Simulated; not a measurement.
# Cd8S7C, PBE: a self-consistent calculation at fixed positions

Program: an electronic-structure code (development build), plane waves with its own PAW datasets. The cell is a crystal's, with a point defect. It was generated, and needn't be a real material.

## Input

Lengths are in Å, energies in eV and positions fractional. Keys for the starting density, mixing and convergence are left out.

```yaml
crystal:
  lattice:
    - [0.0, 5.87814026, 5.87814026]
    - [5.87814026, 0.0, 5.87814026]
    - [5.87814026, 5.87814026, 0.0]
  atoms:
    - { symbol: Cd, position: [0.0, 0.0, 0.0] }
    - { symbol: Cd, position: [0.0, 0.0, 0.5] }
    - { symbol: Cd, position: [0.0, 0.5, 0.0] }
    - { symbol: Cd, position: [0.99794841, 0.500683863, 0.500683863] }
    - { symbol: Cd, position: [0.5, 0.0, 0.0] }
    - { symbol: Cd, position: [0.500683863, 0.99794841, 0.500683863] }
    - { symbol: Cd, position: [0.500683863, 0.500683863, 0.99794841] }
    - { symbol: Cd, position: [0.500683863, 0.500683863, 0.500683863] }
    - { symbol: S, position: [0.125, 0.125, 0.125] }
    - { symbol: S, position: [0.125, 0.125, 0.625] }
    - { symbol: S, position: [0.125, 0.625, 0.125] }
    - { symbol: S, position: [0.125, 0.625, 0.625] }
    - { symbol: S, position: [0.625, 0.125, 0.125] }
    - { symbol: S, position: [0.625, 0.125, 0.625] }
    - { symbol: S, position: [0.625, 0.625, 0.125] }
    - { symbol: C, position: [0.625, 0.625, 0.625], spin: 2.0 }
kpoints:
  mp_grid: { grid: [3, 3, 3], shift: [0.0, 0.0, 0.0] }
magnetization:
  spin_polarized: true
scf:
  occupations: { method: fermi_dirac, width: 0.0568 }
hamiltonian:
  pseudopotentials: { kind: paw }
  xc: pbe
basis:
  ecutwfc: 420
```

## Result

- Free energy: -72604.7976 eV per cell, -4537.7999 eV per atom (its zero depends on the PAW datasets)
- Energy extrapolated to zero smearing: -72604.7925 eV per cell
- Valence electrons: 206
- k-points at the start of the run: 4
- Spin: collinear

Electrons near each atom are the smooth valence density's integral over a sphere (radii in Å: Cd 1.40, S 1.32, C 1.06). The spheres may overlap, only waves up to 11 Å⁻¹ are summed, and the values aren't ionic charges. The spin moments are the program's own, from other spheres that don't overlap.

| Atom | Electrons | Spin moment, μB |
|---|---|---|
| Cd 1 | 18.75 | 0.00 |
| Cd 2 | 18.75 | 0.00 |
| Cd 3 | 18.75 | 0.00 |
| Cd 4 | 18.70 | 0.02 |
| Cd 5 | 18.75 | 0.00 |
| Cd 6 | 18.70 | 0.02 |
| Cd 7 | 18.70 | 0.02 |
| Cd 8 | 18.70 | 0.02 |
| S 9 | 5.36 | 0.00 |
| S 10 | 5.35 | 0.04 |
| S 11 | 5.35 | 0.04 |
| S 12 | 5.35 | 0.04 |
| S 13 | 5.35 | 0.04 |
| S 14 | 5.35 | 0.04 |
| S 15 | 5.35 | 0.04 |
| C 16 | 3.20 | 1.16 |

Long-wave Fourier components of the smooth valence density, as its integral over the cell times exp(-iG·r), in electrons:

| h k l | d, Å | Re | Im |
|---|---|---|---|
| 0 0 1 | 6.787 | 1.06 | -0.59 |
| 0 1 0 | 6.787 | 1.06 | -0.59 |
| 1 0 0 | 6.787 | 1.06 | -0.59 |
| 1 1 1 | 6.787 | -1.06 | -0.59 |
| 0 1 1 | 5.878 | 0.00 | 0.74 |
| 1 0 1 | 5.878 | 0.00 | 0.74 |
| 1 1 0 | 5.878 | 0.00 | 0.74 |
| 0 1 -1 | 4.157 | -0.92 | 0.00 |
| 1 0 -1 | 4.157 | -0.92 | 0.00 |
| 1 1 2 | 4.157 | 0.92 | 0.00 |
| 1 2 1 | 4.157 | 0.92 | 0.00 |
| 1 -1 0 | 4.157 | -0.92 | 0.00 |
| 2 1 1 | 4.157 | 0.92 | 0.00 |
| 0 1 2 | 3.545 | -0.47 | -0.35 |

This state isn't known to be the ground state.
